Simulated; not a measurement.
# Ba2Gd2Cu2Se6, PBE: a self-consistent calculation at fixed positions

Program: an electronic-structure code (development build), plane waves with its own PAW datasets. The cell matches entry 4320316 of the Crystallography Open Database, at 0.973 times its volume per atom.

## Input

Lengths are in Å, energies in eV and positions fractional. Keys for the starting density, mixing and convergence are left out.

```yaml
crystal:
  lattice:
    - [4.146117, 0.0, 0.0]
    - [2.073059, -6.884017, 0.0]
    - [0.0, 0.0, -10.572851]
  atoms:
    - { symbol: Ba, position: [0.74636, 0.50728, 0.75] }
    - { symbol: Ba, position: [0.25364, 0.49272, 0.25] }
    - { symbol: Gd, position: [0.0, 0.0, 0.0] }
    - { symbol: Gd, position: [0.0, 0.0, 0.5] }
    - { symbol: Cu, position: [0.46756, 0.06488, 0.75] }
    - { symbol: Cu, position: [0.53244, 0.93512, 0.25] }
    - { symbol: Se, position: [0.36362, 0.27276, 0.93771] }
    - { symbol: Se, position: [0.63638, 0.72724, 0.43771] }
    - { symbol: Se, position: [0.63638, 0.72724, 0.06229] }
    - { symbol: Se, position: [0.36362, 0.27276, 0.56229] }
    - { symbol: Se, position: [0.06933, 0.86134, 0.75] }
    - { symbol: Se, position: [0.93067, 0.13866, 0.25] }
kpoints:
  mp_grid: { grid: [5, 3, 2], shift: [0.0, 0.0, 0.5] }
magnetization:
  spin_polarized: false
scf:
  occupations: { method: fermi_dirac }
  lower_state_search: "off"
hamiltonian:
  pseudopotentials: { kind: paw }
  xc: pbe
basis:
  ecutwfc: 420
```

## Result

- Free energy: -76632.8786 eV per cell, -6386.0732 eV per atom (its zero depends on the PAW datasets)
- Energy extrapolated to zero smearing: -76632.0206 eV per cell
- Valence electrons: 190
- k-points at the start of the run: 8
- Spin: not polarised

Electrons near each atom are the smooth valence density's integral over a sphere (radii in Å: Ba 1.40, Gd 1.40, Cu 1.40, Se 1.40). The spheres may overlap, only waves up to 11 Å⁻¹ are summed, and the values aren't ionic charges.

| Atom | Electrons |
|---|---|
| Ba 1 | 7.38 |
| Ba 2 | 7.38 |
| Gd 3 | 15.84 |
| Gd 4 | 15.84 |
| Cu 5 | 18.60 |
| Cu 6 | 18.60 |
| Se 7 | 15.11 |
| Se 8 | 15.11 |
| Se 9 | 15.11 |
| Se 10 | 15.11 |
| Se 11 | 15.19 |
| Se 12 | 15.19 |

Long-wave Fourier components of the smooth valence density, as its integral over the cell times exp(-iG·r), in electrons:

| h k l | d, Å | Re | Im |
|---|---|---|---|
| 0 1 0 | 6.884 | 59.6 | 0.00 |
| 0 1 1 | 5.769 | 13.0 | 0.00 |
| 0 1 -1 | 5.769 | -13.0 | 0.00 |
| 0 0 2 | 5.286 | -6.78 | 0.00 |
| 0 1 2 | 4.193 | -14.8 | 0.00 |
| 0 1 -2 | 4.193 | -14.8 | 0.00 |
| 1 0 0 | 3.970 | -16.5 | 0.00 |
| 1 1 0 | 3.970 | -16.5 | 0.00 |
| 1 0 1 | 3.717 | 21.6 | 0.00 |
| 1 0 -1 | 3.717 | -21.6 | 0.00 |
| 1 1 1 | 3.717 | -21.6 | 0.00 |
| 1 1 -1 | 3.717 | 21.6 | 0.00 |
| 0 2 0 | 3.442 | 3.35 | 0.00 |
| 0 2 1 | 3.273 | -5.04 | 0.00 |

This state isn't known to be the ground state.
